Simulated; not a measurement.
# Rb3I3O9, a composed functional: a self-consistent calculation at fixed positions

Program: an electronic-structure code (development build), plane waves with its own PAW datasets. The cell is a slab in vacuum. It was generated, and needn't be a real material.

## Input

Lengths are in Å, energies in eV and positions fractional. Keys for the starting density, mixing and convergence are left out.

```yaml
crystal:
  lattice:
    - [6.470579, 0.0, 0.0]
    - [3.119535, -5.507766, 0.0]
    - [0.0, 0.0, 23.80556985]
  atoms:
    - { symbol: Rb, position: [0.233313, 0.252238, 0.4080576] }
    - { symbol: Rb, position: [0.586091, 0.557452, 0.51660304] }
    - { symbol: Rb, position: [0.917654, 0.865088, 0.63254528] }
    - { symbol: I, position: [0.595578, 0.593743, 0.3570593] }
    - { symbol: I, position: [0.940634, 0.893963, 0.46876729] }
    - { symbol: I, position: [0.271088, 0.208742, 0.57939957] }
    - { symbol: O, position: [0.245671, 0.722625, 0.41469688] }
    - { symbol: O, position: [0.570287, 0.076808, 0.524994] }
    - { symbol: O, position: [0.921493, 0.408839, 0.64294071] }
    - { symbol: O, position: [0.760915, 0.210069, 0.40747775] }
    - { symbol: O, position: [0.053098, 0.584597, 0.52309533] }
    - { symbol: O, position: [0.439401, 0.871593, 0.63367269] }
    - { symbol: O, position: [0.744941, 0.730284, 0.41256724] }
    - { symbol: O, position: [0.027903, 0.097329, 0.51273221] }
    - { symbol: O, position: [0.427266, 0.36678, 0.63033084] }
kpoints:
  mp_grid: { grid: [3, 3, 1], shift: [0.5, 0.5, 0.0] }
magnetization:
  spin_polarized: false
scf:
  occupations: { method: fermi_dirac }
  lower_state_search: "off"
hamiltonian:
  pseudopotentials: { kind: paw }
  xc:
    exchange: { pbe: { weight: 1.0, kappa: 0.944, mu: 0.1703 } }
    correlation: pbesol
efield:
  axis: 3
  dipole_correction: true
basis:
  ecutwfc: 420
```

## Result

- Free energy: -37244.9434 eV per cell, -2482.9962 eV per atom (its zero depends on the PAW datasets)
- Energy extrapolated to zero smearing: -37244.7026 eV per cell
- Valence electrons: 132
- k-points at the start of the run: 5
- Spin: not polarised

Electrons near each atom are the smooth valence density's integral over a sphere (radii in Å: Rb 1.40, I 1.40, O 0.95). The spheres may overlap, only waves up to 11 Å⁻¹ are summed, and the values aren't ionic charges.

| Atom | Electrons |
|---|---|
| Rb 1 | 7.45 |
| Rb 2 | 7.46 |
| Rb 3 | 7.45 |
| I 4 | 14.92 |
| I 5 | 14.99 |
| I 6 | 14.76 |
| O 7 | 5.46 |
| O 8 | 5.48 |
| O 9 | 5.24 |
| O 10 | 5.39 |
| O 11 | 5.46 |
| O 12 | 5.29 |
| O 13 | 5.48 |
| O 14 | 5.57 |
| O 15 | 5.35 |

Long-wave Fourier components of the smooth valence density, as its integral over the cell times exp(-iG·r), in electrons:

| h k l | d, Å | Re | Im |
|---|---|---|---|
| 0 0 1 | 23.806 | -109 | 0.65 |
| 0 0 2 | 11.903 | 53.7 | -0.09 |
| 0 0 3 | 7.935 | 0.16 | -1.97 |
| 0 0 4 | 5.951 | -25.8 | 4.26 |
| 1 0 0 | 5.630 | 1.06 | 2.72 |
| 1 1 0 | 5.528 | -3.44 | -0.82 |
| 0 1 0 | 5.508 | 0.66 | 3.20 |
| 1 0 1 | 5.479 | 6.89 | 4.69 |
| 1 0 -1 | 5.479 | -16.4 | -6.21 |
| 1 1 1 | 5.385 | -5.38 | -16.7 |
| 1 1 -1 | 5.385 | 11.0 | 9.45 |
| 0 1 1 | 5.366 | 7.18 | 6.67 |
| 0 1 -1 | 5.366 | -16.4 | -9.81 |
| 1 0 2 | 5.090 | -4.83 | -6.34 |

This state isn't known to be the ground state.
